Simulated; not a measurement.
# Bi2O9PbNb2, PBE: a self-consistent calculation at fixed positions

Program: an electronic-structure code (development build), plane waves with its own PAW datasets. The cell matches entry 1534180 of the Crystallography Open Database, at 1.010 times its volume per atom.

## Input

Lengths are in Å, energies in eV and positions fractional. Keys for the starting density, mixing and convergence are left out.

```yaml
crystal:
  lattice:
    - [-2.754808, 2.760325, 0.0]
    - [2.754808, 0.0, 12.805943]
    - [2.754808, 2.760325, 0.0]
  atoms:
    - { symbol: Bi, position: [0.202, 0.404, 0.798] }
    - { symbol: Bi, position: [0.798, 0.596, 0.202] }
    - { symbol: O, position: [0.25, 0.5, 0.25] }
    - { symbol: O, position: [0.5, 0.0, 0.5] }
    - { symbol: Pb, position: [0.0, 0.0, 0.0] }
    - { symbol: O, position: [0.088, 0.176, 0.412] }
    - { symbol: O, position: [0.412, 0.824, 0.088] }
    - { symbol: Nb, position: [0.412, 0.824, 0.588] }
    - { symbol: Nb, position: [0.588, 0.176, 0.412] }
    - { symbol: O, position: [0.324, 0.648, 0.676] }
    - { symbol: O, position: [0.676, 0.352, 0.324] }
    - { symbol: O, position: [0.912, 0.824, 0.588] }
    - { symbol: O, position: [0.588, 0.176, 0.912] }
    - { symbol: O, position: [0.75, 0.5, 0.75] }
kpoints:
  mp_grid: { grid: [5, 2, 5], shift: [0.5, 0.5, 0.5] }
magnetization:
  spin_polarized: false
scf:
  occupations: { method: fermi_dirac }
  lower_state_search: "off"
hamiltonian:
  pseudopotentials: { kind: paw }
  xc: pbe
basis:
  ecutwfc: 420
```

## Result

- Free energy: -50913.0593 eV per cell, -3636.6471 eV per atom (its zero depends on the PAW datasets)
- Energy extrapolated to zero smearing: -50913.0494 eV per cell
- Valence electrons: 124
- k-points at the start of the run: 15
- Spin: not polarised

Electrons near each atom are the smooth valence density's integral over a sphere (radii in Å: Bi 1.40, O 0.95, Pb 1.40, Nb 1.40). The spheres may overlap, only waves up to 11 Å⁻¹ are summed, and the values aren't ionic charges.

| Atom | Electrons |
|---|---|
| Bi 1 | 12.60 |
| Bi 2 | 12.60 |
| O 3 | 5.66 |
| O 4 | 5.60 |
| Pb 5 | 11.74 |
| O 6 | 5.76 |
| O 7 | 5.76 |
| Nb 8 | 11.85 |
| Nb 9 | 11.85 |
| O 10 | 5.48 |
| O 11 | 5.48 |
| O 12 | 5.76 |
| O 13 | 5.76 |
| O 14 | 5.66 |

Long-wave Fourier components of the smooth valence density, as its integral over the cell times exp(-iG·r), in electrons:

| h k l | d, Å | Re | Im |
|---|---|---|---|
| 0 1 0 | 12.806 | -1.62 | 0.00 |
| 0 2 0 | 6.403 | 7.90 | 0.00 |
| 0 3 0 | 4.269 | -18.6 | 0.00 |
| 0 0 1 | 3.855 | -8.82 | 0.00 |
| 0 1 1 | 3.855 | -8.82 | 0.00 |
| 1 0 0 | 3.855 | -8.82 | 0.00 |
| 1 -1 0 | 3.855 | -8.82 | 0.00 |
| 0 1 -1 | 3.547 | 0.37 | 0.00 |
| 0 2 1 | 3.547 | 0.37 | 0.00 |
| 1 1 0 | 3.547 | 0.37 | 0.00 |
| 1 -2 0 | 3.547 | 0.37 | 0.00 |
| 0 4 0 | 3.201 | -7.86 | 0.00 |
| 0 2 -1 | 3.103 | 25.3 | 0.00 |
| 0 3 1 | 3.103 | 25.3 | 0.00 |

This state isn't known to be the ground state.
